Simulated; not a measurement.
# Sn2Cd2Se8Li4, PBE: a self-consistent calculation at fixed positions

Program: an electronic-structure code (development build), plane waves with its own PAW datasets. The cell is a known structure type with other elements put in, at an estimated volume, with no exact symmetry. It was generated, and needn't be a real material.

## Input

Lengths are in Å, energies in eV and positions fractional. Keys for the starting density, mixing and convergence are left out.

```yaml
crystal:
  lattice:
    - [8.03261285, -0.2706741, -0.03718841]
    - [-0.23709, 7.35631498, 0.02549867]
    - [-0.03033051, 0.02374308, 6.77965879]
  atoms:
    - { symbol: Sn, position: [0.47885, 0.169815, 0.818573] }
    - { symbol: Sn, position: [0.022686, 0.825461, 0.328501] }
    - { symbol: Cd, position: [0.489931, 0.838696, 0.299958] }
    - { symbol: Cd, position: [0.015464, 0.176194, 0.801949] }
    - { symbol: Se, position: [0.485622, 0.1902, 0.172647] }
    - { symbol: Se, position: [0.012585, 0.836756, 0.661806] }
    - { symbol: Se, position: [0.519821, 0.853371, 0.699865] }
    - { symbol: Se, position: [0.043888, 0.184084, 0.234069] }
    - { symbol: Se, position: [0.240332, 0.326191, 0.677936] }
    - { symbol: Se, position: [0.221512, 0.655917, 0.163295] }
    - { symbol: Se, position: [0.723047, 0.363438, 0.700402] }
    - { symbol: Se, position: [0.763822, 0.691597, 0.182878] }
    - { symbol: Li, position: [0.297149, 0.360159, 0.32867] }
    - { symbol: Li, position: [0.259821, 0.694663, 0.797984] }
    - { symbol: Li, position: [0.736665, 0.357692, 0.298559] }
    - { symbol: Li, position: [0.767622, 0.678845, 0.811749] }
kpoints:
  mp_grid: { grid: [3, 3, 3], shift: [0.5, 0.0, 0.5] }
magnetization:
  spin_polarized: true
scf:
  occupations: { method: fermi_dirac }
hamiltonian:
  pseudopotentials: { kind: paw }
  xc: pbe
basis:
  ecutwfc: 420
```

## Result

- Free energy: -73138.4565 eV per cell, -4571.1535 eV per atom (its zero depends on the PAW datasets)
- Energy extrapolated to zero smearing: -73138.4564 eV per cell
- Valence electrons: 208
- k-points at the start of the run: 14
- Spin: collinear, with every site's spin moment under 0.01 μB

Electrons near each atom are the smooth valence density's integral over a sphere (radii in Å: Sn 1.40, Cd 1.40, Se 1.40, Li 1.40). The spheres may overlap, only waves up to 11 Å⁻¹ are summed, and the values aren't ionic charges.

| Atom | Electrons |
|---|---|
| Sn 1 | 12.45 |
| Sn 2 | 12.56 |
| Cd 3 | 18.71 |
| Cd 4 | 18.85 |
| Se 5 | 15.20 |
| Se 6 | 15.29 |
| Se 7 | 15.09 |
| Se 8 | 14.95 |
| Se 9 | 15.36 |
| Se 10 | 15.17 |
| Se 11 | 15.07 |
| Se 12 | 15.15 |
| Li 13 | 3.09 |
| Li 14 | 2.84 |
| Li 15 | 2.66 |
| Li 16 | 2.90 |

Long-wave Fourier components of the smooth valence density, as its integral over the cell times exp(-iG·r), in electrons:

| h k l | d, Å | Re | Im |
|---|---|---|---|
| 1 0 0 | 8.020 | 1.03 | -11.1 |
| 0 1 0 | 7.344 | 22.3 | -1.12 |
| 0 0 1 | 6.779 | -1.96 | 0.40 |
| 1 -1 0 | 5.603 | 6.28 | -0.89 |
| 1 1 0 | 5.247 | -11.6 | -8.24 |
| 1 0 -1 | 5.200 | -0.29 | -6.31 |
| 1 0 1 | 5.155 | -9.10 | 6.37 |
| 0 1 1 | 4.998 | 32.1 | -11.5 |
| 0 1 -1 | 4.965 | -39.8 | -13.0 |
| 1 -1 -1 | 4.343 | -3.86 | -6.51 |
| 1 -1 1 | 4.295 | -3.39 | 4.70 |
| 1 1 -1 | 4.152 | -8.03 | -3.11 |
| 1 1 1 | 4.147 | 1.04 | 8.86 |
| 2 0 0 | 4.010 | 40.7 | -17.3 |

This state isn't known to be the ground state.
